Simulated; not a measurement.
# H4Rh2N2, r2SCAN: a self-consistent calculation at fixed positions

Program: an electronic-structure code (development build), plane waves with its own PAW datasets. The cell is a known structure type with other elements put in, at an estimated volume. It was generated, and needn't be a real material.

## Input

Lengths are in Å, energies in eV and positions fractional. Keys for the starting density, mixing and convergence are left out.

```yaml
crystal:
  lattice:
    - [3.865552, 0.0, 0.0]
    - [0.0, 3.290692, 0.0]
    - [-0.530076, 0.0, 5.218529]
  atoms:
    - { symbol: H, position: [0.29, 0.04, 0.88] }
    - { symbol: H, position: [0.71, 0.54, 0.12] }
    - { symbol: H, position: [0.71, 0.96, 0.12] }
    - { symbol: H, position: [0.29, 0.46, 0.88] }
    - { symbol: Rh, position: [0.228, 0.25, 0.295] }
    - { symbol: Rh, position: [0.772, 0.75, 0.705] }
    - { symbol: "N", position: [0.289, 0.25, 0.778] }
    - { symbol: "N", position: [0.711, 0.75, 0.222] }
kpoints:
  mp_grid: { grid: [5, 6, 4], shift: [0.5, 0.5, 0.0] }
magnetization:
  spin_polarized: false
scf:
  occupations: { method: gaussian, width: 0.1644 }
  lower_state_search: "off"
hamiltonian:
  pseudopotentials: { kind: paw }
  xc: r2scan
basis:
  ecutwfc: 500
```

## Result

- Free energy: -13655.0196 eV per cell, -1706.8774 eV per atom (its zero depends on the PAW datasets)
- Energy extrapolated to zero smearing: -13654.9801 eV per cell
- Valence electrons: 48
- k-points at the start of the run: 33
- Spin: not polarised

Electrons near each atom are the smooth valence density's integral over a sphere (radii in Å: H 0.66, Rh 1.40, N 1.02). The spheres may overlap, only waves up to 11 Å⁻¹ are summed, and the values aren't ionic charges.

| Atom | Electrons |
|---|---|
| H 1 | 1.31 |
| H 2 | 1.31 |
| H 3 | 1.31 |
| H 4 | 1.31 |
| Rh 5 | 15.85 |
| Rh 6 | 15.85 |
| N 7 | 5.47 |
| N 8 | 5.47 |

Long-wave Fourier components of the smooth valence density, as its integral over the cell times exp(-iG·r), in electrons:

| h k l | d, Å | Re | Im |
|---|---|---|---|
| 0 0 1 | 5.218 | -4.19 | 0.00 |
| 1 0 0 | 3.846 | 0.89 | 0.00 |
| 1 0 -1 | 3.257 | 11.6 | 0.00 |
| 1 0 1 | 2.957 | -13.7 | 0.00 |
| 0 1 1 | 2.784 | -12.5 | 0.00 |
| 0 1 -1 | 2.784 | 12.5 | 0.00 |
| 0 0 2 | 2.609 | -21.6 | 0.00 |
| 1 1 0 | 2.500 | -24.1 | 0.00 |
| 1 -1 0 | 2.500 | 24.1 | 0.00 |
| 1 1 -1 | 2.315 | 6.82 | 0.00 |
| 1 -1 -1 | 2.315 | -6.82 | 0.00 |
| 1 0 -2 | 2.268 | -12.8 | 0.00 |
| 1 1 1 | 2.199 | -0.28 | 0.00 |
| 1 -1 1 | 2.199 | 0.28 | 0.00 |

This state isn't known to be the ground state.
